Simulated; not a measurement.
# RbAlF4, PBE: a self-consistent calculation at fixed positions

Program: an electronic-structure code (development build), plane waves with its own PAW datasets. The cell matches entry 1000453 of the Crystallography Open Database, at 0.970 times its volume per atom.

## Input

Lengths are in Å, energies in eV and positions fractional. Keys for the starting density, mixing and convergence are left out.

```yaml
crystal:
  lattice:
    - [3.622041, 0.0, 0.0]
    - [0.0, 3.622041, 0.0]
    - [0.0, 0.0, 6.243085]
  atoms:
    - { symbol: Rb, position: [0.5, 0.5, 0.5] }
    - { symbol: Al, position: [0.0, 0.0, 0.0] }
    - { symbol: F, position: [0.5, 0.0, 0.0] }
    - { symbol: F, position: [0.0, 0.5, 0.0] }
    - { symbol: F, position: [0.0, 0.0, 0.277] }
    - { symbol: F, position: [0.0, 0.0, 0.723] }
kpoints:
  mp_grid: { grid: [5, 5, 3], shift: [0.5, 0.5, 0.5] }
magnetization:
  spin_polarized: false
scf:
  occupations: { method: fermi_dirac }
  lower_state_search: "off"
hamiltonian:
  pseudopotentials: { kind: paw }
  xc: pbe
basis:
  ecutwfc: 420
```

## Result

- Free energy: -7047.0740 eV per cell, -1174.5123 eV per atom (its zero depends on the PAW datasets)
- Energy extrapolated to zero smearing: -7047.0740 eV per cell
- Valence electrons: 40
- k-points at the start of the run: 12
- Spin: not polarised

Electrons near each atom are the smooth valence density's integral over a sphere (radii in Å: Rb 1.40, Al 1.40, F 0.96). The spheres may overlap, only waves up to 11 Å⁻¹ are summed, and the values aren't ionic charges.

| Atom | Electrons |
|---|---|
| Rb 1 | 7.46 |
| Al 2 | 5.14 |
| F 3 | 6.83 |
| F 4 | 6.83 |
| F 5 | 6.79 |
| F 6 | 6.79 |

Long-wave Fourier components of the smooth valence density, as its integral over the cell times exp(-iG·r), in electrons:

| h k l | d, Å | Re | Im |
|---|---|---|---|
| 0 0 1 | 6.243 | 5.73 | 0.00 |
| 0 1 0 | 3.622 | 7.67 | 0.00 |
| 1 0 0 | 3.622 | 7.67 | 0.00 |
| 0 1 1 | 3.133 | 2.96 | 0.00 |
| 0 1 -1 | 3.133 | 2.96 | 0.00 |
| 1 0 1 | 3.133 | 2.96 | 0.00 |
| 1 0 -1 | 3.133 | 2.96 | 0.00 |
| 0 0 2 | 3.122 | 5.39 | 0.00 |
| 1 1 0 | 2.561 | 3.49 | 0.00 |
| 1 -1 0 | 2.561 | 3.49 | 0.00 |
| 1 1 1 | 2.369 | -13.8 | 0.00 |
| 1 1 -1 | 2.369 | -13.8 | 0.00 |
| 1 -1 1 | 2.369 | -13.8 | 0.00 |
| 1 -1 -1 | 2.369 | -13.8 | 0.00 |

This state isn't known to be the ground state.
